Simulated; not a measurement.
# Ru4Al2, a composed functional: a self-consistent calculation at fixed positions

Program: an electronic-structure code (development build), plane waves with its own PAW datasets. The cell is a known structure type with other elements put in, then strained and with its atoms displaced. It was generated, and needn't be a real material.

## Input

Lengths are in Å, energies in eV and positions fractional. Keys for the starting density, mixing and convergence are left out.

```yaml
crystal:
  lattice:
    - [0.002045, 3.441756, 3.445139]
    - [3.444513, -0.000653, 3.447837]
    - [3.443086, 3.443027, 0.000774]
  atoms:
    - { symbol: Ru, position: [0.596647, 0.645018, 0.629072], spin: 2.0 }
    - { symbol: Ru, position: [0.109756, 0.597037, 0.60523], spin: 2.0 }
    - { symbol: Ru, position: [0.627328, 0.627883, 0.07453], spin: 2.0 }
    - { symbol: Ru, position: [0.607077, 0.151699, 0.627366], spin: 2.0 }
    - { symbol: Al, position: [0.018977, 0.016601, 0.001334] }
    - { symbol: Al, position: [0.268746, 0.27325, 0.253257] }
kpoints:
  mp_grid: { grid: [5, 5, 5], shift: [0, 0, 0] }
magnetization:
  spin_polarized: true
scf:
  occupations: { method: cold, width: 0.0237 }
hamiltonian:
  pseudopotentials: { kind: paw }
  xc:
    exchange: hjs_pbesol
    correlation: pbesol
    exx: { coeff: 0.308, omega: 0.205 }
basis:
  ecutwfc: 420
```

## Result

- Free energy: -24415.5919 eV per cell, -4069.2653 eV per atom (its zero depends on the PAW datasets)
- Energy extrapolated to zero smearing: -24415.5919 eV per cell
- Valence electrons: 70
- k-points at the start of the run: 63
- Spin: collinear
- Total spin moment of the cell: about 0.5 μB

Electrons near each atom are the smooth valence density's integral over a sphere (radii in Å: Ru 1.40, Al 1.40). The spheres may overlap, only waves up to 11 Å⁻¹ are summed, and the values aren't ionic charges. The spin moments are the program's own, from other spheres that don't overlap.

| Atom | Electrons | Spin moment, μB |
|---|---|---|
| Ru 1 | 16.04 | 0.25 |
| Ru 2 | 16.05 | 0.07 |
| Ru 3 | 16.08 | 0.09 |
| Ru 4 | 15.94 | 0.09 |
| Al 5 | 2.23 | -0.01 |
| Al 6 | 2.26 | -0.01 |

Long-wave Fourier components of the smooth valence density, as its integral over the cell times exp(-iG·r), in electrons:

| h k l | d, Å | Re | Im |
|---|---|---|---|
| 0 1 0 | 3.978 | -17.4 | 13.8 |
| 1 1 1 | 3.978 | -9.48 | -19.8 |
| 0 0 1 | 3.976 | -14.1 | 17.9 |
| 1 0 0 | 3.974 | -17.1 | 13.8 |
| 1 1 0 | 3.446 | -2.10 | -0.33 |
| 0 1 1 | 3.443 | 0.36 | 0.02 |
| 1 0 1 | 3.443 | -2.91 | -0.55 |
| 1 2 1 | 2.437 | -1.29 | 8.75 |
| 0 1 -1 | 2.436 | 0.51 | 3.42 |
| 2 1 1 | 2.435 | 0.77 | -2.98 |
| 1 1 2 | 2.435 | 0.29 | -1.35 |
| 1 0 -1 | 2.434 | 0.20 | 5.33 |
| 1 -1 0 | 2.434 | -0.07 | 0.77 |
| 1 2 0 | 2.079 | 12.2 | 5.47 |

This state isn't known to be the ground state.
